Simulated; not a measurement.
# Ba2YCu4O8, r2SCAN: a self-consistent calculation at fixed positions

Program: an electronic-structure code (development build), plane waves with its own PAW datasets. The cell is strained, with displaced atoms. It was generated, and needn't be a real material.

## Input

Lengths are in Å, energies in eV and positions fractional. Keys for the starting density, mixing and convergence are left out.

```yaml
crystal:
  lattice:
    - [-3.957669, -0.088866, -0.022023]
    - [-0.089654, -3.818078, 0.156803]
    - [0.122804, 1.358728, 14.242237]
  atoms:
    - { symbol: Ba, position: [0.523735, 0.615669, 0.265546] }
    - { symbol: Ba, position: [0.499189, 0.387787, 0.732139] }
    - { symbol: "Y", position: [0.498486, 0.440845, 0.002334] }
    - { symbol: Cu, position: [0.010816, 0.201578, 0.436776] }
    - { symbol: Cu, position: [0.994642, 0.776669, 0.581219] }
    - { symbol: Cu, position: [0.990133, 0.042472, 0.121506] }
    - { symbol: Cu, position: [0.019639, 0.939838, 0.879122] }
    - { symbol: O, position: [0.986019, 0.145389, 0.29215] }
    - { symbol: O, position: [0.989654, 0.867872, 0.70949] }
    - { symbol: O, position: [0.515455, 0.033043, 0.104184] }
    - { symbol: O, position: [0.496725, 0.963298, 0.903641] }
    - { symbol: O, position: [0.982895, 0.561359, 0.111549] }
    - { symbol: O, position: [0.980734, 0.437004, 0.899165] }
    - { symbol: O, position: [0.006738, 0.720665, 0.442333] }
    - { symbol: O, position: [0.987307, 0.268687, 0.557866] }
kpoints:
  mp_grid: { grid: [5, 5, 2], shift: [0.5, 0.5, 0.0] }
magnetization:
  spin_polarized: false
scf:
  occupations: { method: fermi_dirac }
  lower_state_search: "off"
hamiltonian:
  pseudopotentials: { kind: paw }
  xc: r2scan
basis:
  ecutwfc: 500
```

## Result

- Free energy: -46868.1434 eV per cell, -3124.5429 eV per atom (its zero depends on the PAW datasets)
- Energy extrapolated to zero smearing: -46868.0662 eV per cell
- Valence electrons: 155
- k-points at the start of the run: 26
- Spin: not polarised

Electrons near each atom are the smooth valence density's integral over a sphere (radii in Å: Ba 1.40, Y 1.40, Cu 1.40, O 0.95). The spheres may overlap, only waves up to 11 Å⁻¹ are summed, and the values aren't ionic charges.

| Atom | Electrons |
|---|---|
| Ba 1 | 7.39 |
| Ba 2 | 7.36 |
| Y 3 | 8.90 |
| Cu 4 | 19.44 |
| Cu 5 | 19.19 |
| Cu 6 | 19.16 |
| Cu 7 | 19.02 |
| O 8 | 5.60 |
| O 9 | 5.66 |
| O 10 | 5.73 |
| O 11 | 5.71 |
| O 12 | 5.71 |
| O 13 | 5.70 |
| O 14 | 5.64 |
| O 15 | 5.72 |

Long-wave Fourier components of the smooth valence density, as its integral over the cell times exp(-iG·r), in electrons:

| h k l | d, Å | Re | Im |
|---|---|---|---|
| 0 0 1 | 14.285 | 6.84 | 1.12 |
| 0 0 2 | 7.143 | 22.0 | -3.21 |
| 0 0 3 | 4.762 | -22.5 | 1.71 |
| 1 0 0 | 3.954 | 67.2 | 1.72 |
| 1 0 -1 | 3.825 | -25.8 | -1.00 |
| 0 1 0 | 3.813 | 29.3 | -0.36 |
| 1 0 1 | 3.797 | -21.1 | 2.07 |
| 0 1 -1 | 3.734 | 26.8 | -0.27 |
| 0 1 1 | 3.636 | -6.90 | -1.05 |
| 0 0 4 | 3.571 | -34.0 | 3.64 |
| 1 0 -2 | 3.480 | 15.7 | 0.54 |
| 0 1 -2 | 3.441 | -10.4 | -4.98 |
| 1 0 2 | 3.439 | 25.0 | -3.21 |
| 0 1 2 | 3.291 | 11.8 | -3.82 |

This state isn't known to be the ground state.
